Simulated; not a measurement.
# K4O6Pb4, PBE: a self-consistent calculation at fixed positions

Program: an electronic-structure code (development build), plane waves with its own PAW datasets. The cell is a slab in vacuum. It was generated, and needn't be a real material.

## Input

Lengths are in Å, energies in eV and positions fractional. Keys for the starting density, mixing and convergence are left out.

```yaml
crystal:
  lattice:
    - [7.457945, 0.0, 0.0]
    - [-2.596528, -6.98889, 0.0]
    - [0.0, 0.0, 13.680864]
  atoms:
    - { symbol: K, position: [0.333522, 0.694158, 0.285401] }
    - { symbol: K, position: [0.816411, 0.175239, 0.273952] }
    - { symbol: K, position: [0.022378, 0.948376, 0.05627] }
    - { symbol: K, position: [0.600338, 0.478569, 0.034407] }
    - { symbol: O, position: [0.791875, 0.213326, 0.080816] }
    - { symbol: O, position: [0.088023, 0.926267, 0.271477] }
    - { symbol: O, position: [0.480563, 0.12071, 0.382299] }
    - { symbol: O, position: [0.652491, 0.781298, 0.164063] }
    - { symbol: O, position: [0.735192, 0.812568, 0.391948] }
    - { symbol: O, position: [0.186122, 0.381788, 0.370904] }
    - { symbol: Pb, position: [0.082653, 0.470366, 0.064852] }
    - { symbol: Pb, position: [0.817431, 0.683995, 0.274732] }
    - { symbol: Pb, position: [0.573719, 0.958283, 0.040801] }
    - { symbol: Pb, position: [0.352173, 0.232556, 0.276513] }
kpoints:
  mp_grid: { grid: [3, 3, 1], shift: [0.0, 0.0, 0.0] }
magnetization:
  spin_polarized: false
scf:
  occupations: { method: fermi_dirac }
  lower_state_search: "off"
hamiltonian:
  pseudopotentials: { kind: paw }
  xc: pbe
basis:
  ecutwfc: 420
```

## Result

- Free energy: -57173.4678 eV per cell, -4083.8191 eV per atom (its zero depends on the PAW datasets)
- Energy extrapolated to zero smearing: -57173.2116 eV per cell
- Valence electrons: 128
- k-points at the start of the run: 5
- Spin: not polarised

Electrons near each atom are the smooth valence density's integral over a sphere (radii in Å: K 1.40, O 0.95, Pb 1.40). The spheres may overlap, only waves up to 11 Å⁻¹ are summed, and the values aren't ionic charges.

| Atom | Electrons |
|---|---|
| K 1 | 7.87 |
| K 2 | 7.84 |
| K 3 | 7.83 |
| K 4 | 7.83 |
| O 5 | 5.57 |
| O 6 | 5.49 |
| O 7 | 5.43 |
| O 8 | 5.54 |
| O 9 | 5.41 |
| O 10 | 5.37 |
| Pb 11 | 11.90 |
| Pb 12 | 12.12 |
| Pb 13 | 12.02 |
| Pb 14 | 12.01 |

Long-wave Fourier components of the smooth valence density, as its integral over the cell times exp(-iG·r), in electrons:

| h k l | d, Å | Re | Im |
|---|---|---|---|
| 0 0 1 | 13.681 | 28.1 | -83.3 |
| 1 0 0 | 6.991 | -2.78 | 11.6 |
| 0 1 0 | 6.989 | 6.64 | 1.82 |
| 0 0 2 | 6.840 | -9.19 | -1.31 |
| 1 0 1 | 6.225 | 7.51 | 10.7 |
| 1 0 -1 | 6.225 | -1.21 | 10.8 |
| 0 1 1 | 6.224 | 1.79 | -3.37 |
| 0 1 -1 | 6.224 | -3.05 | 5.55 |
| 1 -1 0 | 6.122 | 6.49 | 7.50 |
| 1 -1 1 | 5.588 | -10.7 | -1.28 |
| 1 -1 -1 | 5.588 | -11.4 | 19.4 |
| 1 0 2 | 4.889 | 7.24 | -0.04 |
| 1 0 -2 | 4.889 | -12.4 | 13.0 |
| 0 1 2 | 4.889 | 1.66 | -2.64 |

This state isn't known to be the ground state.
